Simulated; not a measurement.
# As2B4, r2SCAN: a self-consistent calculation at fixed positions

Program: an electronic-structure code (development build), plane waves with its own PAW datasets. The cell is a known structure type with other elements put in, then strained and with its atoms displaced. It was generated, and needn't be a real material.

## Input

Lengths are in Å, energies in eV and positions fractional. Keys for the starting density, mixing and convergence are left out.

```yaml
crystal:
  lattice:
    - [2.97147, -0.062132, -0.006505]
    - [-0.062132, 3.054784, 0.031474]
    - [-0.014719, 0.071221, 6.597152]
  atoms:
    - { symbol: As, position: [0.249974, 0.271831, 0.605961] }
    - { symbol: As, position: [0.746682, 0.731156, 0.384037] }
    - { symbol: B, position: [0.743905, 0.251763, 0.006112] }
    - { symbol: B, position: [0.245133, 0.758277, 0.003446] }
    - { symbol: B, position: [0.244097, 0.234016, 0.258648] }
    - { symbol: B, position: [0.729848, 0.736146, 0.753371] }
kpoints:
  mp_grid: { grid: [6, 6, 3], shift: [0.5, 0.0, 0.5] }
magnetization:
  spin_polarized: false
scf:
  occupations: { method: gaussian, width: 0.0806 }
  lower_state_search: "off"
hamiltonian:
  pseudopotentials: { kind: paw }
  xc: r2scan
basis:
  ecutwfc: 500
```

## Result

- Free energy: -10345.0518 eV per cell, -1724.1753 eV per atom (its zero depends on the PAW datasets)
- Energy extrapolated to zero smearing: -10345.0488 eV per cell
- Valence electrons: 42
- k-points at the start of the run: 54
- Spin: not polarised

Electrons near each atom are the smooth valence density's integral over a sphere (radii in Å: As 1.40, B 1.15). The spheres may overlap, only waves up to 11 Å⁻¹ are summed, and the values aren't ionic charges.

| Atom | Electrons |
|---|---|
| As 1 | 14.56 |
| As 2 | 14.60 |
| B 3 | 2.55 |
| B 4 | 2.55 |
| B 5 | 2.79 |
| B 6 | 2.68 |

Long-wave Fourier components of the smooth valence density, as its integral over the cell times exp(-iG·r), in electrons:

| h k l | d, Å | Re | Im |
|---|---|---|---|
| 0 0 1 | 6.596 | -15.8 | -0.80 |
| 0 0 2 | 3.298 | 3.68 | 0.30 |
| 0 1 0 | 3.052 | -2.51 | 0.01 |
| 1 0 0 | 2.970 | -0.33 | -0.02 |
| 0 1 1 | 2.792 | 11.7 | 0.16 |
| 0 1 -1 | 2.748 | -7.84 | 0.73 |
| 1 0 -1 | 2.712 | -9.70 | 0.52 |
| 1 0 1 | 2.704 | 9.94 | 0.41 |
| 0 1 2 | 2.264 | -16.0 | -0.84 |
| 0 1 -2 | 2.217 | 15.0 | -1.08 |
| 1 0 -2 | 2.211 | 15.4 | -0.81 |
| 1 0 2 | 2.203 | -15.3 | -1.12 |
| 0 0 3 | 2.199 | 9.19 | 0.63 |
| 1 -1 0 | 2.174 | 15.5 | 0.21 |

This state isn't known to be the ground state.
